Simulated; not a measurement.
# Pu2Sb2, PBE: a self-consistent calculation at fixed positions

Program: an electronic-structure code (development build), plane waves with its own PAW datasets. The cell matches entry 1537951 of the Crystallography Open Database, at 1.045 times its volume per atom.

## Input

Lengths are in Å, energies in eV and positions fractional. Keys for the starting density, mixing and convergence are left out.

```yaml
crystal:
  lattice:
    - [0.0, 6.3174606, 6.3174606]
    - [3.1587303, 0.0, 3.1587303]
    - [3.1587303, 3.1587303, 0.0]
  atoms:
    - { symbol: Pu, position: [0.0, 0.0, 0.0], spin: 5.0 }
    - { symbol: Pu, position: [0.5, 0.0, 0.0], spin: -5.0 }
    - { symbol: Sb, position: [0.25, 0.5, 0.5] }
    - { symbol: Sb, position: [0.75, 0.5, 0.5] }
kpoints:
  mp_grid: { grid: [3, 5, 5], shift: [0.5, 0.0, 0.0] }
magnetization:
  spin_polarized: true
scf:
  occupations: { method: fermi_dirac, width: 0.1004 }
hamiltonian:
  pseudopotentials: { kind: paw }
  xc: pbe
basis:
  ecutwfc: 420
```

## Result

- Free energy: -43115.3935 eV per cell, -10778.8484 eV per atom (its zero depends on the PAW datasets)
- Energy extrapolated to zero smearing: -43115.1328 eV per cell
- Valence electrons: 62
- k-points at the start of the run: 24
- Spin: collinear
- Total spin moment of the cell: about 0.0 μB

Electrons near each atom are the smooth valence density's integral over a sphere (radii in Å: Pu 1.40, Sb 1.40). The spheres may overlap, only waves up to 11 Å⁻¹ are summed, and the values aren't ionic charges. The spin moments are the program's own, from other spheres that don't overlap.

| Atom | Electrons | Spin moment, μB |
|---|---|---|
| Pu 1 | 13.23 | 5.08 |
| Pu 2 | 13.23 | -5.09 |
| Sb 3 | 13.28 | 0.00 |
| Sb 4 | 13.28 | 0.00 |

Long-wave Fourier components of the smooth valence density, as the integral over the cell of the density times exp(-iG·r), in electrons:

| h k l | d, Å | Re | Im |
|---|---|---|---|
| 0 0 1 | 3.647 | -2.15 | 0.00 |
| 0 1 0 | 3.647 | -2.15 | 0.00 |
| 2 0 0 | 3.647 | -2.15 | 0.00 |
| 2 1 1 | 3.647 | -2.15 | 0.00 |
| 0 1 1 | 3.159 | 34.4 | 0.00 |
| 2 0 1 | 3.159 | 34.4 | 0.00 |
| 2 1 0 | 3.159 | 34.4 | 0.00 |
| 0 1 -1 | 2.234 | 22.5 | 0.00 |
| 2 0 -1 | 2.234 | 22.5 | 0.00 |
| 2 1 2 | 2.234 | 22.5 | 0.00 |
| 2 2 1 | 2.234 | 22.5 | 0.00 |
| 2 -1 0 | 2.234 | 22.5 | 0.00 |
| 4 1 1 | 2.234 | 22.5 | 0.00 |
| 0 1 2 | 1.905 | -4.58 | 0.00 |

This state isn't known to be the ground state. An open f shell has many self-consistent states, and a run often ends in a higher one.
